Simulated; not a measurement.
# Pb2Ti2O6, r2SCAN: a self-consistent calculation at fixed positions

Program: an electronic-structure code (development build), plane waves with its own PAW datasets. The cell matches entry 2107524 of the Crystallography Open Database, at 1.049 times its volume per atom.

## Input

Lengths are in Å, energies in eV and positions fractional. Keys for the starting density, mixing and convergence are left out.

```yaml
crystal:
  lattice:
    - [3.98434108, 3.98434108, 0.0]
    - [3.98434108, -3.98434108, 0.0]
    - [0.0, 0.0, 4.16866678]
  atoms:
    - { symbol: Pb, position: [0.0, 0.0, 0.0] }
    - { symbol: Pb, position: [0.5, 0.5, 0.0] }
    - { symbol: Ti, position: [0.0, 0.5, 0.5325] }
    - { symbol: Ti, position: [0.5, 0.0, 0.5325] }
    - { symbol: O, position: [0.0, 0.5, 0.096] }
    - { symbol: O, position: [0.5, 0.0, 0.096] }
    - { symbol: O, position: [0.25, 0.25, 0.596] }
    - { symbol: O, position: [0.75, 0.75, 0.596] }
    - { symbol: O, position: [0.25, 0.75, 0.596] }
    - { symbol: O, position: [0.75, 0.25, 0.596] }
kpoints:
  mp_grid: { grid: [3, 3, 4], shift: [0.0, 0.0, 0.0] }
magnetization:
  spin_polarized: true
scf:
  occupations: { method: gaussian, width: 0.0136 }
hamiltonian:
  pseudopotentials: { kind: paw }
  xc: r2scan
basis:
  ecutwfc: 500
```

## Result

- Free energy: -32271.5347 eV per cell, -3227.1535 eV per atom (its zero depends on the PAW datasets)
- Energy extrapolated to zero smearing: -32271.5347 eV per cell
- Valence electrons: 88
- k-points at the start of the run: 9
- Spin: collinear, with every site's spin moment under 0.01 μB

Electrons near each atom are the smooth valence density's integral over a sphere (radii in Å: Pb 1.40, Ti 1.40, O 0.95). The spheres may overlap, only waves up to 11 Å⁻¹ are summed, and the values aren't ionic charges.

| Atom | Electrons |
|---|---|
| Pb 1 | 11.76 |
| Pb 2 | 11.76 |
| Ti 3 | 11.67 |
| Ti 4 | 11.67 |
| O 5 | 5.69 |
| O 6 | 5.69 |
| O 7 | 5.70 |
| O 8 | 5.70 |
| O 9 | 5.70 |
| O 10 | 5.70 |

Long-wave Fourier components of the smooth valence density, as its integral over the cell times exp(-iG·r), in electrons:

| h k l | d, Å | Re | Im |
|---|---|---|---|
| 0 0 1 | 4.169 | -6.53 | 9.39 |
| 1 -1 0 | 3.984 | -8.67 | 0.00 |
| 1 1 0 | 3.984 | -8.67 | 0.00 |
| 1 -1 1 | 2.880 | 20.6 | 2.20 |
| 1 -1 -1 | 2.880 | 20.6 | -2.20 |
| 1 1 1 | 2.880 | 20.6 | 2.20 |
| 1 1 -1 | 2.880 | 20.6 | -2.20 |
| 0 2 0 | 2.817 | 18.8 | 0.00 |
| 2 0 0 | 2.817 | 18.8 | 0.00 |
| 0 2 1 | 2.334 | 18.0 | -10.3 |
| 0 2 -1 | 2.334 | 18.0 | 10.3 |
| 2 0 1 | 2.334 | 18.0 | -10.3 |
| 2 0 -1 | 2.334 | 18.0 | 10.3 |
| 0 0 2 | 2.084 | 25.3 | -22.1 |

This state isn't known to be the ground state.
